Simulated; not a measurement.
# Ba2Ni2F8, PBE: a self-consistent calculation at fixed positions

Program: an electronic-structure code (development build), plane waves with its own PAW datasets. The cell is disordered. It was generated, and needn't be a real material.

## Input

Lengths are in Å, energies in eV and positions fractional. Keys for the starting density, mixing and convergence are left out.

```yaml
crystal:
  lattice:
    - [5.283158, 0.550407, 0.673279]
    - [-0.264445, 6.068103, 0.900863]
    - [-0.338877, 0.377498, 6.050037]
  atoms:
    - { symbol: Ba, position: [0.18111, 0.35221, 0.447046] }
    - { symbol: Ba, position: [0.946654, 0.800618, 0.772082] }
    - { symbol: Ni, position: [0.744628, 0.930917, 0.259524] }
    - { symbol: Ni, position: [0.876699, 0.266745, 0.92973] }
    - { symbol: F, position: [0.460664, 0.815268, 0.594402] }
    - { symbol: F, position: [0.502811, 0.722179, 0.055058] }
    - { symbol: F, position: [0.556083, 0.345208, 0.130086] }
    - { symbol: F, position: [0.536677, 0.524111, 0.866333] }
    - { symbol: F, position: [0.805339, 0.498915, 0.155784] }
    - { symbol: F, position: [0.36144, 0.991877, 0.058917] }
    - { symbol: F, position: [0.604054, 0.597353, 0.349341] }
    - { symbol: F, position: [0.271431, 0.921827, 0.350482] }
kpoints:
  mp_grid: { grid: [4, 3, 3], shift: [0.5, 0.0, 0.0] }
magnetization:
  spin_polarized: false
scf:
  occupations: { method: fermi_dirac }
  lower_state_search: "off"
hamiltonian:
  pseudopotentials: { kind: paw }
  xc: pbe
basis:
  ecutwfc: 420
```

## Result

- Free energy: -30028.5122 eV per cell, -2502.3760 eV per atom (its zero depends on the PAW datasets)
- Energy extrapolated to zero smearing: -30028.2223 eV per cell
- Valence electrons: 112
- k-points at the start of the run: 18
- Spin: not polarised

Electrons near each atom are the smooth valence density's integral over a sphere (radii in Å: Ba 1.40, Ni 1.38, F 0.96). The spheres may overlap, only waves up to 11 Å⁻¹ are summed, and the values aren't ionic charges.

| Atom | Electrons |
|---|---|
| Ba 1 | 7.31 |
| Ba 2 | 7.34 |
| Ni 3 | 16.97 |
| Ni 4 | 17.21 |
| F 5 | 6.60 |
| F 6 | 6.59 |
| F 7 | 6.69 |
| F 8 | 6.59 |
| F 9 | 6.70 |
| F 10 | 6.55 |
| F 11 | 6.65 |
| F 12 | 6.60 |

Long-wave Fourier components of the smooth valence density, as its integral over the cell times exp(-iG·r), in electrons:

| h k l | d, Å | Re | Im |
|---|---|---|---|
| 0 1 0 | 5.991 | 2.91 | 6.88 |
| 0 0 1 | 5.924 | 20.0 | -21.6 |
| 1 0 0 | 5.328 | -13.2 | 24.6 |
| 0 1 1 | 4.726 | -0.50 | -24.4 |
| 1 1 0 | 4.112 | 6.22 | -25.2 |
| 1 0 1 | 4.089 | 10.6 | 29.5 |
| 1 -1 0 | 3.862 | 0.97 | 12.9 |
| 1 0 -1 | 3.845 | -9.10 | 5.22 |
| 0 1 -1 | 3.837 | -12.7 | -5.40 |
| 1 1 1 | 3.723 | 18.8 | -0.54 |
| 1 -1 -1 | 3.373 | -8.50 | 3.38 |
| 1 1 -1 | 3.114 | 8.59 | -21.6 |
| 1 -1 1 | 3.113 | -9.91 | -8.94 |
| 0 2 0 | 2.996 | 1.83 | 24.1 |

This state isn't known to be the ground state.
